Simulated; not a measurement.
# Zr2In2Au4, PBE: a self-consistent calculation at fixed positions

Program: an electronic-structure code (development build), plane waves with its own PAW datasets. The cell is disordered. It was generated, and needn't be a real material.

## Input

Lengths are in Å, energies in eV and positions fractional. Keys for the starting density, mixing and convergence are left out.

```yaml
crystal:
  lattice:
    - [4.955312, 1.169553, -0.777723]
    - [-0.263101, 5.284814, 0.814589]
    - [1.023244, -1.251874, 5.683179]
  atoms:
    - { symbol: Zr, position: [0.756089, 0.523481, 0.823791] }
    - { symbol: Zr, position: [0.698176, 0.234005, 0.254742] }
    - { symbol: In, position: [0.256919, 0.534736, 0.047057] }
    - { symbol: In, position: [0.447686, 0.820896, 0.383312] }
    - { symbol: Au, position: [0.183387, 0.041495, 0.042134] }
    - { symbol: Au, position: [0.956955, 0.649384, 0.408696] }
    - { symbol: Au, position: [0.048138, 0.075708, 0.615272] }
    - { symbol: Au, position: [0.582299, 0.045886, 0.781132] }
kpoints:
  mp_grid: { grid: [4, 4, 3], shift: [0.5, 0.0, 0.0] }
magnetization:
  spin_polarized: false
scf:
  occupations: { method: fermi_dirac }
  lower_state_search: "off"
hamiltonian:
  pseudopotentials: { kind: paw }
  xc: pbe
basis:
  ecutwfc: 420
```

## Result

- Free energy: -72159.7188 eV per cell, -9019.9648 eV per atom (its zero depends on the PAW datasets)
- Energy extrapolated to zero smearing: -72159.6276 eV per cell
- Valence electrons: 126
- k-points at the start of the run: 24
- Spin: not polarised

Electrons near each atom are the smooth valence density's integral over a sphere (radii in Å: Zr 1.40, In 1.40, Au 1.40). The spheres may overlap, only waves up to 11 Å⁻¹ are summed, and the values aren't ionic charges.

| Atom | Electrons |
|---|---|
| Zr 1 | 10.02 |
| Zr 2 | 10.03 |
| In 3 | 11.84 |
| In 4 | 11.84 |
| Au 5 | 18.09 |
| Au 6 | 18.05 |
| Au 7 | 18.10 |
| Au 8 | 18.07 |

Long-wave Fourier components of the smooth valence density, as its integral over the cell times exp(-iG·r), in electrons:

| h k l | d, Å | Re | Im |
|---|---|---|---|
| 0 0 1 | 5.893 | -0.71 | 2.29 |
| 0 1 0 | 5.278 | 21.7 | 0.90 |
| 1 0 0 | 5.088 | 10.2 | -3.35 |
| 0 1 -1 | 4.072 | -12.8 | -28.1 |
| 1 1 0 | 3.979 | -1.73 | -9.65 |
| 1 0 -1 | 3.882 | -2.55 | -11.1 |
| 1 0 1 | 3.821 | -21.5 | -17.6 |
| 0 1 1 | 3.805 | 9.43 | 2.50 |
| 1 -1 0 | 3.413 | -9.50 | -10.9 |
| 1 1 -1 | 3.400 | 0.76 | 5.37 |
| 1 1 1 | 3.204 | 6.82 | -4.08 |
| 1 -1 1 | 2.997 | 0.19 | 6.77 |
| 0 0 2 | 2.946 | 3.31 | 5.75 |
| 1 -1 -1 | 2.911 | 5.31 | -6.80 |

This state isn't known to be the ground state.
